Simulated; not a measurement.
# CoBr2, PBE with spin-orbit coupling: a self-consistent calculation at fixed positions

Program: an electronic-structure code (development build), plane waves with its own PAW datasets. The cell is a known structure type with other elements put in, at an estimated volume. It was generated, and needn't be a real material.

## Input

Lengths are in Å, energies in eV and positions fractional. Keys for the starting density, mixing and convergence are left out.

```yaml
crystal:
  lattice:
    - [1.861265, 3.223801, 0.0]
    - [-1.861265, 3.223801, 0.0]
    - [-1.861265, 1.074597, 6.10268]
  atoms:
    - { symbol: Co, position: [0.0, 0.0, 0.0] }
    - { symbol: Br, position: [0.25, 0.5, 0.75] }
    - { symbol: Br, position: [0.75, 0.5, 0.25] }
kpoints:
  mp_grid: { grid: [6, 6, 3], shift: [0.0, 0.5, 0.5] }
magnetization:
  noncollinear: true
  spin_orbit: true
scf:
  occupations: { method: fermi_dirac }
hamiltonian:
  pseudopotentials: { kind: paw_fr }
  xc: pbe
basis:
  ecutwfc: 420
```

## Result

- Free energy: -10693.6368 eV per cell, -3564.5456 eV per atom (its zero depends on the PAW datasets)
- Energy extrapolated to zero smearing: -10693.5466 eV per cell
- Valence electrons: 31
- k-points at the start of the run: 33
- Spin: spinor wavefunctions, with every site's spin moment under 0.01 μB

Electrons near each atom are the smooth valence density's integral over a sphere (radii in Å: Co 1.39, Br 1.40). The spheres may overlap, only waves up to 11 Å⁻¹ are summed, and the values aren't ionic charges.

| Atom | Electrons |
|---|---|
| Co 1 | 16.19 |
| Br 2 | 6.02 |
| Br 3 | 6.02 |

Long-wave Fourier components of the smooth valence density, as the integral over the cell of the density times exp(-iG·r), in electrons:

| h k l | d, Å | Re | Im |
|---|---|---|---|
| 0 0 1 | 6.103 | 15.6 | 0.00 |
| 0 1 1 | 3.175 | 12.9 | 0.00 |
| 1 0 0 | 3.175 | 12.9 | 0.00 |
| 1 1 0 | 3.175 | 12.9 | 0.00 |
| 0 0 2 | 3.051 | 6.84 | 0.00 |
| 1 0 -1 | 3.041 | 6.84 | 0.00 |
| 1 1 1 | 3.041 | 6.84 | 0.00 |
| 0 1 0 | 3.041 | 6.83 | 0.00 |
| 0 1 2 | 2.636 | 15.9 | 0.00 |
| 1 0 1 | 2.636 | 15.9 | 0.00 |
| 1 1 -1 | 2.636 | 15.9 | 0.00 |
| 1 0 -2 | 2.420 | 11.0 | 0.00 |
| 1 1 2 | 2.420 | 11.0 | 0.00 |
| 0 1 -1 | 2.420 | 11.0 | 0.00 |

A later search on this cell and these settings reached a state 224 meV per atom lower, so the state above isn't the ground state.
